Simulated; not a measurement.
# ZrO2Rh, a composed functional: a self-consistent calculation at fixed positions

Program: an electronic-structure code (development build), plane waves with its own PAW datasets. The cell is a known structure type with other elements put in, then strained and with its atoms displaced. It was generated, and needn't be a real material.

## Input

Lengths are in Å, energies in eV and positions fractional. Keys for the starting density, mixing and convergence are left out.

```yaml
crystal:
  lattice:
    - [2.976085, 0.040478, -0.004245]
    - [-1.452988, 2.500259, 0.031538]
    - [-0.030465, -1.623565, 4.926444]
  atoms:
    - { symbol: Zr, position: [0.944618, 0.97986, 0.989278] }
    - { symbol: O, position: [0.205056, 0.454843, 0.669032] }
    - { symbol: O, position: [0.782774, 0.51972, 0.267214] }
    - { symbol: Rh, position: [0.502005, 0.02192, 0.510816] }
kpoints:
  mp_grid: { grid: [7, 7, 4], shift: [0.5, 0.0, 0.5] }
magnetization:
  spin_polarized: false
scf:
  occupations: { method: fermi_dirac }
  lower_state_search: "off"
hamiltonian:
  pseudopotentials: { kind: paw }
  xc:
    exchange: { pbe: { weight: 1.0, kappa: 1.006, mu: 0.123 } }
    correlation: { pbe: { weight: 1.0, beta: 0.0405 } }
basis:
  ecutwfc: 420
```

## Result

- Free energy: -11593.3372 eV per cell, -2898.3343 eV per atom (its zero depends on the PAW datasets)
- Energy extrapolated to zero smearing: -11593.2761 eV per cell
- Valence electrons: 41
- k-points at the start of the run: 98
- Spin: not polarised

Electrons near each atom are the smooth valence density's integral over a sphere (radii in Å: Zr 1.40, O 0.95, Rh 1.40). The spheres may overlap, only waves up to 11 Å⁻¹ are summed, and the values aren't ionic charges.

| Atom | Electrons |
|---|---|
| Zr 1 | 10.78 |
| O 2 | 6.02 |
| O 3 | 5.88 |
| Rh 4 | 17.70 |

Long-wave Fourier components of the smooth valence density, as its integral over the cell times exp(-iG·r), in electrons:

| h k l | d, Å | Re | Im |
|---|---|---|---|
| 0 0 1 | 4.945 | -8.17 | 0.91 |
| 1 0 0 | 2.559 | -2.83 | 1.89 |
| 1 -1 0 | 2.502 | -4.74 | -0.10 |
| 0 1 -1 | 2.474 | -3.59 | 0.79 |
| 0 0 2 | 2.473 | 7.73 | -3.00 |
| 1 0 -1 | 2.441 | 5.74 | 2.99 |
| 0 1 0 | 2.402 | 5.70 | -1.20 |
| 1 -1 1 | 2.385 | 5.89 | 0.66 |
| 1 0 1 | 2.134 | 16.1 | 2.13 |
| 1 -1 -1 | 2.105 | 16.5 | 0.44 |
| 0 1 -2 | 2.062 | 15.9 | -1.85 |
| 1 0 -2 | 1.944 | -1.55 | -0.95 |
| 0 1 1 | 1.943 | -0.62 | 2.70 |
| 1 -1 2 | 1.912 | -0.33 | 2.32 |

This state isn't known to be the ground state.
